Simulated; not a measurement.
# GeAg2S4Ba, r2SCAN: a self-consistent calculation at fixed positions

Program: an electronic-structure code (development build), plane waves with its own PAW datasets. The cell matches entry 7209358 of the Crystallography Open Database, at 1.014 times its volume per atom.

## Input

Lengths are in Å, energies in eV and positions fractional. Keys for the starting density, mixing and convergence are left out.

```yaml
crystal:
  lattice:
    - [-3.429796, 3.429796, 4.027046]
    - [3.429796, -3.429796, 4.027046]
    - [3.429796, 3.429796, -4.027046]
  atoms:
    - { symbol: Ge, position: [0.5, 0.5, 0.0] }
    - { symbol: Ag, position: [0.75, 0.25, 0.5] }
    - { symbol: Ag, position: [0.25, 0.75, 0.5] }
    - { symbol: S, position: [0.5323, 0.5323, 0.3766] }
    - { symbol: S, position: [0.4677, 0.8443, 0.0] }
    - { symbol: S, position: [0.1557, 0.1557, 0.6234] }
    - { symbol: S, position: [0.8443, 0.4677, 0.0] }
    - { symbol: Ba, position: [0.0, 0.0, 0.0] }
kpoints:
  mp_grid: { grid: [4, 4, 4], shift: [0.0, 0.0, 0.0] }
magnetization:
  spin_polarized: false
scf:
  occupations: { method: fermi_dirac }
  lower_state_search: "off"
hamiltonian:
  pseudopotentials: { kind: paw }
  xc: r2scan
basis:
  ecutwfc: 500
```

## Result

- Free energy: -29105.9680 eV per cell, -3638.2460 eV per atom (its zero depends on the PAW datasets)
- Energy extrapolated to zero smearing: -29105.9679 eV per cell
- Valence electrons: 86
- k-points at the start of the run: 13
- Spin: not polarised

Electrons near each atom are the smooth valence density's integral over a sphere (radii in Å: Ge 1.40, Ag 1.40, S 1.32, Ba 1.40). The spheres may overlap, only waves up to 11 Å⁻¹ are summed, and the values aren't ionic charges.

| Atom | Electrons |
|---|---|
| Ge 1 | 13.38 |
| Ag 2 | 17.97 |
| Ag 3 | 17.97 |
| S 4 | 5.41 |
| S 5 | 5.41 |
| S 6 | 5.41 |
| S 7 | 5.41 |
| Ba 8 | 7.30 |

Long-wave Fourier components of the smooth valence density, as its integral over the cell times exp(-iG·r), in electrons:

| h k l | d, Å | Re | Im |
|---|---|---|---|
| 0 1 0 | 5.222 | -9.28 | 0.00 |
| 0 1 -1 | 5.222 | -9.28 | 0.00 |
| 1 0 0 | 5.222 | -9.28 | 0.00 |
| 1 0 -1 | 5.222 | -9.28 | 0.00 |
| 0 0 1 | 4.851 | -11.6 | 0.00 |
| 1 -1 0 | 4.851 | -11.6 | 0.00 |
| 1 1 -1 | 4.027 | -19.6 | 0.00 |
| 1 -1 1 | 3.430 | 32.8 | 0.00 |
| 1 -1 -1 | 3.430 | 32.8 | 0.00 |
| 0 2 -1 | 3.098 | 38.6 | 8.87 |
| 1 1 0 | 3.098 | 38.6 | -8.87 |
| 1 1 -2 | 3.098 | 38.6 | -8.87 |
| 2 0 -1 | 3.098 | 38.6 | 8.87 |
| 0 1 1 | 2.867 | -4.72 | 5.36 |

This state isn't known to be the ground state.
